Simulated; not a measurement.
# PtZrNi2Ho2C4, PBE: a self-consistent calculation at fixed positions

Program: an electronic-structure code (development build), plane waves with its own PAW datasets. The cell is a stack of two films. It was generated, and needn't be a real material.

## Input

Lengths are in Å, energies in eV and positions fractional. Keys for the starting density, mixing and convergence are left out.

```yaml
crystal:
  lattice:
    - [3.470078, 0.006359, -0.008091]
    - [0.541178, 3.378922, -0.007765]
    - [-0.026164, -0.02156, 11.191222]
  atoms:
    - { symbol: Pt, position: [0.978628, 0.479309, 0.185675] }
    - { symbol: Zr, position: [0.451714, 0.003783, 0.067071] }
    - { symbol: Ni, position: [0.083175, 0.528325, 0.532734] }
    - { symbol: Ni, position: [0.082238, 0.517541, 0.887615] }
    - { symbol: Ho, position: [0.506284, 0.933069, 0.325152] }
    - { symbol: Ho, position: [0.455659, 0.937094, 0.702304] }
    - { symbol: C, position: [0.583201, 0.388101, 0.529022] }
    - { symbol: C, position: [0.608803, 0.378003, 0.887435] }
    - { symbol: C, position: [0.866643, 0.06192, 0.549581] }
    - { symbol: C, position: [0.899983, 0.084887, 0.900922] }
kpoints:
  mp_grid: { grid: [5, 5, 2], shift: [0.0, 0.0, 0.0] }
magnetization:
  spin_polarized: false
scf:
  occupations: { method: fermi_dirac }
  lower_state_search: "off"
hamiltonian:
  pseudopotentials: { kind: paw }
  xc: pbe
basis:
  ecutwfc: 420
```

## Result

- Free energy: -52024.3063 eV per cell, -5202.4306 eV per atom (its zero depends on the PAW datasets)
- Energy extrapolated to zero smearing: -52023.6390 eV per cell
- Valence electrons: 124
- k-points at the start of the run: 26
- Spin: not polarised

Electrons near each atom are the smooth valence density's integral over a sphere (radii in Å: Pt 1.40, Zr 1.40, Ni 1.38, Ho 1.40, C 1.06). The spheres may overlap, only waves up to 11 Å⁻¹ are summed, and the values aren't ionic charges.

| Atom | Electrons |
|---|---|
| Pt 1 | 17.29 |
| Zr 2 | 10.22 |
| Ni 3 | 19.06 |
| Ni 4 | 19.23 |
| Ho 5 | 19.17 |
| Ho 6 | 19.12 |
| C 7 | 4.45 |
| C 8 | 4.58 |
| C 9 | 4.34 |
| C 10 | 4.60 |

Long-wave Fourier components of the smooth valence density, as its integral over the cell times exp(-iG·r), in electrons:

| h k l | d, Å | Re | Im |
|---|---|---|---|
| 0 0 1 | 11.191 | -3.26 | 2.39 |
| 0 0 2 | 5.596 | -4.59 | -0.80 |
| 0 0 3 | 3.730 | -8.84 | 20.6 |
| 1 0 0 | 3.425 | 1.15 | -11.8 |
| 0 1 0 | 3.378 | -5.86 | 8.22 |
| 1 0 -1 | 3.279 | -0.57 | -1.19 |
| 1 0 1 | 3.272 | 15.8 | 2.71 |
| 0 1 -1 | 3.237 | -4.96 | -3.71 |
| 0 1 1 | 3.230 | -6.10 | -8.61 |
| 1 0 -2 | 2.927 | 20.0 | -3.12 |
| 1 0 2 | 2.916 | 19.5 | -3.91 |
| 0 1 -2 | 2.897 | -18.5 | -4.73 |
| 0 1 2 | 2.887 | -21.4 | -8.87 |
| 0 0 4 | 2.798 | -5.55 | -2.59 |

This state isn't known to be the ground state.
